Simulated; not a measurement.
# Sb2In2Na2, PBE: a self-consistent calculation at fixed positions

Program: an electronic-structure code (development build), plane waves with its own PAW datasets. The cell is a known structure type with other elements put in, at an estimated volume. It was generated, and needn't be a real material.

## Input

Lengths are in Å, energies in eV and positions fractional. Keys for the starting density, mixing and convergence are left out.

```yaml
crystal:
  lattice:
    - [4.492375, 0.0, 0.0]
    - [-2.246187, 3.890511, 0.0]
    - [0.0, 0.0, 10.103507]
  atoms:
    - { symbol: Sb, position: [0.3333, 0.6667, 0.25] }
    - { symbol: Sb, position: [0.6666, 0.3333, 0.75] }
    - { symbol: In, position: [0.3333, 0.6667, 0.75] }
    - { symbol: In, position: [0.6666, 0.3333, 0.25] }
    - { symbol: Na, position: [0.0, 0.0, 0.0] }
    - { symbol: Na, position: [0.0, 0.0, 0.5] }
kpoints:
  mp_grid: { grid: [5, 5, 2], shift: [0.0, 0.0, 0.5] }
magnetization:
  spin_polarized: false
scf:
  occupations: { method: gaussian, width: 0.0447 }
  lower_state_search: "off"
hamiltonian:
  pseudopotentials: { kind: paw }
  xc: pbe
basis:
  ecutwfc: 420
```

## Result

- Free energy: -27136.3087 eV per cell, -4522.7181 eV per atom (its zero depends on the PAW datasets)
- Energy extrapolated to zero smearing: -27136.3065 eV per cell
- Valence electrons: 74
- k-points at the start of the run: 9
- Spin: not polarised

Electrons near each atom are the smooth valence density's integral over a sphere (radii in Å: Sb 1.40, In 1.40, Na 1.40). The spheres may overlap, only waves up to 11 Å⁻¹ are summed, and the values aren't ionic charges.

| Atom | Electrons |
|---|---|
| Sb 1 | 13.32 |
| Sb 2 | 13.32 |
| In 3 | 11.73 |
| In 4 | 11.73 |
| Na 5 | 8.18 |
| Na 6 | 8.18 |

Long-wave Fourier components of the smooth valence density, as its integral over the cell times exp(-iG·r), in electrons:

| h k l | d, Å | Re | Im |
|---|---|---|---|
| 0 0 2 | 5.052 | -29.6 | 0.00 |
| 0 1 0 | 3.890 | -5.36 | 0.00 |
| 1 0 0 | 3.890 | -5.37 | -0.01 |
| 1 -1 0 | 3.890 | -5.37 | -0.01 |
| 0 1 1 | 3.631 | 2.61 | 0.00 |
| 0 1 -1 | 3.631 | -2.61 | 0.00 |
| 1 0 1 | 3.631 | -2.61 | 0.00 |
| 1 0 -1 | 3.631 | 2.61 | 0.00 |
| 1 -1 1 | 3.631 | 2.61 | 0.00 |
| 1 -1 -1 | 3.631 | -2.61 | 0.00 |
| 0 1 2 | 3.082 | 30.2 | 0.00 |
| 0 1 -2 | 3.082 | 30.2 | 0.00 |
| 1 0 2 | 3.082 | 30.2 | 0.01 |
| 1 0 -2 | 3.082 | 30.2 | 0.01 |

This state isn't known to be the ground state.
